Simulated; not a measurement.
# Te4CuAuCl2, PBE: a self-consistent calculation at fixed positions

Program: an electronic-structure code (development build), plane waves with its own PAW datasets. The cell is a crystal's, with a point defect. It was generated, and needn't be a real material.

## Input

Lengths are in Å, energies in eV and positions fractional. Keys for the starting density, mixing and convergence are left out.

```yaml
crystal:
  lattice:
    - [3.937325, 0.006962, 0.000835]
    - [1.958386, -5.934901, 0.054904]
    - [-0.001822, 0.080561, -8.580225]
  atoms:
    - { symbol: Te, position: [0.564175, 0.779512, 0.937099] }
    - { symbol: Te, position: [0.365547, 0.229458, 0.448902] }
    - { symbol: Te, position: [0.388359, 0.203875, 0.047922] }
    - { symbol: Te, position: [0.645462, 0.766659, 0.552709] }
    - { symbol: Cu, position: [0.056896, 0.840215, 0.75259] }
    - { symbol: Au, position: [0.91549, 0.164352, 0.254504] }
    - { symbol: Cl, position: [0.861874, 0.285404, 0.747017] }
    - { symbol: Cl, position: [0.132896, 0.7029, 0.258991] }
kpoints:
  mp_grid: { grid: [5, 3, 2], shift: [0.5, 0.5, 0.5] }
magnetization:
  spin_polarized: false
scf:
  occupations: { method: fermi_dirac }
  lower_state_search: "off"
hamiltonian:
  pseudopotentials: { kind: paw }
  xc: pbe
basis:
  ecutwfc: 420
```

## Result

- Free energy: -49854.6591 eV per cell, -6231.8324 eV per atom (its zero depends on the PAW datasets)
- Energy extrapolated to zero smearing: -49854.6324 eV per cell
- Valence electrons: 116
- k-points at the start of the run: 15
- Spin: not polarised

Electrons near each atom are the smooth valence density's integral over a sphere (radii in Å: Te 1.40, Cu 1.40, Au 1.40, Cl 1.28). The spheres may overlap, only waves up to 11 Å⁻¹ are summed, and the values aren't ionic charges.

| Atom | Electrons |
|---|---|
| Te 1 | 14.10 |
| Te 2 | 14.07 |
| Te 3 | 14.10 |
| Te 4 | 13.99 |
| Cu 5 | 18.59 |
| Au 6 | 18.02 |
| Cl 7 | 6.17 |
| Cl 8 | 6.16 |

Long-wave Fourier components of the smooth valence density, as its integral over the cell times exp(-iG·r), in electrons:

| h k l | d, Å | Re | Im |
|---|---|---|---|
| 0 0 1 | 8.579 | -0.93 | 1.96 |
| 0 1 0 | 5.938 | 24.4 | 0.86 |
| 0 1 -1 | 4.925 | 36.5 | -0.93 |
| 0 1 1 | 4.840 | -30.7 | 1.60 |
| 0 0 2 | 4.290 | -4.25 | 3.26 |
| 1 0 0 | 3.741 | 0.12 | -0.78 |
| 1 1 0 | 3.733 | -4.01 | 0.49 |
| 0 1 -2 | 3.508 | -6.26 | -3.12 |
| 0 1 2 | 3.447 | -7.77 | -2.43 |
| 1 0 1 | 3.436 | -7.01 | -1.31 |
| 1 1 -1 | 3.431 | 2.63 | -4.16 |
| 1 0 -1 | 3.422 | -1.25 | -5.07 |
| 1 1 1 | 3.415 | 2.38 | -1.29 |
| 0 2 0 | 2.969 | -52.2 | 0.38 |

This state isn't known to be the ground state.
